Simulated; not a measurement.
# CdHfC2O6, PBE: a self-consistent calculation at fixed positions

Program: an electronic-structure code (development build), plane waves with its own PAW datasets. The cell is a known structure type with other elements put in, at an estimated volume. It was generated, and needn't be a real material.

## Input

Lengths are in Å, energies in eV and positions fractional. Keys for the starting density, mixing and convergence are left out.

```yaml
crystal:
  lattice:
    - [2.416264, 4.185088, 0.0]
    - [-2.416264, 4.185088, 0.0]
    - [0.0, -2.790059, 5.274273]
  atoms:
    - { symbol: Cd, position: [0.0, 0.0, 0.0] }
    - { symbol: Hf, position: [0.5, 0.5, 0.5] }
    - { symbol: C, position: [0.2435, 0.2435, 0.7305] }
    - { symbol: C, position: [0.7565, 0.7565, 0.2695] }
    - { symbol: O, position: [0.7618, 0.7662, 0.8367] }
    - { symbol: O, position: [0.3087, 0.7618, 0.8367] }
    - { symbol: O, position: [0.7662, 0.3087, 0.8367] }
    - { symbol: O, position: [0.2382, 0.2338, 0.1633] }
    - { symbol: O, position: [0.6913, 0.2382, 0.1633] }
    - { symbol: O, position: [0.2338, 0.6913, 0.1633] }
kpoints:
  mp_grid: { grid: [5, 5, 4], shift: [0.5, 0.5, 0.0] }
magnetization:
  spin_polarized: false
scf:
  occupations: { method: fermi_dirac, width: 0.0256 }
  lower_state_search: "off"
hamiltonian:
  pseudopotentials: { kind: paw }
  xc: pbe
basis:
  ecutwfc: 420
```

## Result

- Free energy: -27849.4868 eV per cell, -2784.9487 eV per atom (its zero depends on the PAW datasets)
- Energy extrapolated to zero smearing: -27849.4805 eV per cell
- Valence electrons: 90
- k-points at the start of the run: 51
- Spin: not polarised

Electrons near each atom are the smooth valence density's integral over a sphere (radii in Å: Cd 1.40, Hf 1.40, C 1.06, O 0.95). The spheres may overlap, only waves up to 11 Å⁻¹ are summed, and the values aren't ionic charges.

| Atom | Electrons |
|---|---|
| Cd 1 | 22.41 |
| Hf 2 | 23.90 |
| C 3 | 2.88 |
| C 4 | 2.88 |
| O 5 | 5.71 |
| O 6 | 5.71 |
| O 7 | 5.71 |
| O 8 | 5.71 |
| O 9 | 5.71 |
| O 10 | 5.71 |

Long-wave Fourier components of the smooth valence density, as its integral over the cell times exp(-iG·r), in electrons:

| h k l | d, Å | Re | Im |
|---|---|---|---|
| 0 0 1 | 5.274 | 11.2 | 0.00 |
| 1 1 -1 | 4.046 | -6.33 | 0.00 |
| 0 1 0 | 4.046 | -6.33 | 0.00 |
| 1 0 0 | 4.046 | -6.33 | 0.00 |
| 1 1 0 | 3.699 | 37.1 | 0.00 |
| 0 1 -1 | 3.699 | 37.1 | 0.00 |
| 1 0 -1 | 3.699 | 37.1 | 0.00 |
| 0 1 1 | 2.875 | 24.7 | 0.00 |
| 1 0 1 | 2.875 | 24.7 | 0.00 |
| 1 1 -2 | 2.875 | 24.7 | 0.00 |
| 0 0 2 | 2.637 | 13.1 | 0.00 |
| 0 1 -2 | 2.524 | 4.89 | 0.00 |
| 1 0 -2 | 2.524 | 4.89 | 0.00 |
| 1 1 1 | 2.524 | 4.89 | 0.00 |

This state isn't known to be the ground state.
